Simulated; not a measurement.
# Ag5Sr, PBE with spin-orbit coupling: a self-consistent calculation at fixed positions

Program: an electronic-structure code (development build), plane waves with its own PAW datasets. The cell is a known structure type with other elements put in, then strained and with its atoms displaced. It was generated, and needn't be a real material.

## Input

Lengths are in Å, energies in eV and positions fractional. Keys for the starting density, mixing and convergence are left out.

```yaml
crystal:
  lattice:
    - [5.769766, 0.002753, -0.002758]
    - [-2.882499, 5.036209, -2.6e-05]
    - [-0.002128, -0.001252, 4.46509]
  atoms:
    - { symbol: Ag, position: [0.356834, 0.678449, 0.940593] }
    - { symbol: Ag, position: [0.720203, 0.354886, 0.988131] }
    - { symbol: Sr, position: [0.047696, 0.980738, 0.965357] }
    - { symbol: Ag, position: [0.524926, 0.023398, 0.499728] }
    - { symbol: Ag, position: [0.539817, 0.480982, 0.501732] }
    - { symbol: Ag, position: [0.993278, 0.426922, 0.58386] }
kpoints:
  mp_grid: { grid: [4, 4, 4], shift: [0.0, 0.5, 0.5] }
magnetization:
  noncollinear: true
  spin_orbit: true
scf:
  occupations: { method: fermi_dirac }
hamiltonian:
  pseudopotentials: { kind: paw_fr }
  xc: pbe
basis:
  ecutwfc: 420
```

## Result

- Free energy: -41508.5758 eV per cell, -6918.0960 eV per atom (its zero depends on the PAW datasets)
- Energy extrapolated to zero smearing: -41508.5390 eV per cell
- Valence electrons: 105
- k-points at the start of the run: 32
- Spin: spinor wavefunctions, with every site's spin moment under 0.01 μB

Electrons near each atom are the smooth valence density's integral over a sphere (radii in Å: Ag 1.40, Sr 1.40). The spheres may overlap, only waves up to 11 Å⁻¹ are summed, and the values aren't ionic charges.

| Atom | Electrons |
|---|---|
| Ag 1 | 18.17 |
| Ag 2 | 18.33 |
| Sr 3 | 8.00 |
| Ag 4 | 18.19 |
| Ag 5 | 18.14 |
| Ag 6 | 18.39 |

Long-wave Fourier components of the smooth valence density, as its integral over the cell times exp(-iG·r), in electrons:

| h k l | d, Å | Re | Im |
|---|---|---|---|
| 0 1 0 | 5.038 | -24.6 | -8.87 |
| 1 0 0 | 5.009 | -21.9 | 8.35 |
| 1 -1 0 | 5.005 | -27.3 | 0.43 |
| 0 0 1 | 4.465 | -8.13 | 16.3 |
| 0 1 -1 | 3.342 | 2.55 | 18.0 |
| 0 1 1 | 3.341 | 1.06 | 2.16 |
| 1 0 -1 | 3.335 | 6.42 | -8.57 |
| 1 -1 -1 | 3.333 | 7.73 | 7.10 |
| 1 0 1 | 3.331 | 12.2 | 0.46 |
| 1 -1 1 | 3.331 | -4.18 | -8.67 |
| 1 1 0 | 2.904 | 16.9 | -12.9 |
| 1 -2 0 | 2.901 | 13.1 | -8.37 |
| 2 -1 0 | 2.885 | 16.4 | -2.23 |
| 0 2 0 | 2.519 | 21.6 | 10.9 |

This state isn't known to be the ground state.
